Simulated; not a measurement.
# DyO6Ba2Re, PBE +U: a self-consistent calculation at fixed positions

Program: an electronic-structure code (development build), plane waves with its own PAW datasets. The cell is a known structure type with other elements put in, at an estimated volume. It was generated, and needn't be a real material.

## Input

Lengths are in Å, energies in eV and positions fractional. Keys for the starting density, mixing and convergence are left out.

```yaml
crystal:
  lattice:
    - [0.0, 4.25182, 4.25182]
    - [4.25182, 0.0, 4.25182]
    - [4.25182, 4.25182, 0.0]
  atoms:
    - { symbol: Dy, position: [0.5, 0.5, 0.5] }
    - { symbol: O, position: [0.75, 0.25, 0.25] }
    - { symbol: O, position: [0.25, 0.75, 0.25] }
    - { symbol: O, position: [0.25, 0.75, 0.75] }
    - { symbol: O, position: [0.75, 0.25, 0.75] }
    - { symbol: O, position: [0.25, 0.25, 0.75] }
    - { symbol: O, position: [0.75, 0.75, 0.25] }
    - { symbol: Ba, position: [0.25, 0.25, 0.25] }
    - { symbol: Ba, position: [0.75, 0.75, 0.75] }
    - { symbol: Re, position: [0.0, 0.0, 0.0] }
kpoints:
  mp_grid: { grid: [4, 4, 4], shift: [0.0, 0.0, 0.0] }
magnetization:
  spin_polarized: false
scf:
  occupations: { method: fermi_dirac }
hamiltonian:
  pseudopotentials: { kind: paw }
  xc: pbe
  hubbard:
    projectors: all-electron-ortho-atomic
    sites: [{ species: Dy, l: f, u_eff: 3.0 }]
basis:
  ecutwfc: 420
```

## Result

- Free energy: -36780.5226 eV per cell, -3678.0523 eV per atom (its zero depends on the PAW datasets)
- Energy extrapolated to zero smearing: -36780.3637 eV per cell
- Valence electrons: 91
- k-points at the start of the run: 36 (the crystal's symmetry wasn't imposed)
- Spin: not polarised

Electrons near each atom are the smooth valence density's integral over a sphere (radii in Å: Dy 1.40, O 0.95, Ba 1.40, Re 1.40). The spheres may overlap, only waves up to 11 Å⁻¹ are summed, and the values aren't ionic charges.

| Atom | Electrons |
|---|---|
| Dy 1 | 18.48 |
| O 2 | 5.64 |
| O 3 | 5.64 |
| O 4 | 5.64 |
| O 5 | 5.64 |
| O 6 | 5.64 |
| O 7 | 5.64 |
| Ba 8 | 7.35 |
| Ba 9 | 7.35 |
| Re 10 | 13.44 |

Eigenvalues of the Hubbard occupation matrices (for one spin):

- Dy 1 4f: 0.08 0.08 0.49 0.99 0.99 0.99 0.99

Long-wave Fourier components of the smooth valence density, as its integral over the cell times exp(-iG·r), in electrons:

| h k l | d, Å | Re | Im |
|---|---|---|---|
| 0 0 1 | 4.910 | -4.83 | 0.00 |
| 0 1 0 | 4.910 | -4.82 | 0.00 |
| 1 0 0 | 4.910 | -4.82 | 0.00 |
| 1 1 1 | 4.910 | -4.82 | 0.00 |
| 0 1 1 | 4.252 | 25.5 | 0.00 |
| 1 0 1 | 4.252 | 25.5 | 0.00 |
| 1 1 0 | 4.252 | 25.5 | 0.00 |
| 0 1 -1 | 3.006 | 18.5 | 0.00 |
| 1 0 -1 | 3.006 | 18.5 | 0.00 |
| 1 1 2 | 3.006 | 18.5 | 0.00 |
| 1 2 1 | 3.006 | 18.5 | 0.00 |
| 1 -1 0 | 3.006 | 18.5 | 0.00 |
| 2 1 1 | 3.006 | 18.5 | 0.00 |
| 0 1 2 | 2.564 | -4.46 | 0.00 |

This state isn't known to be the ground state.
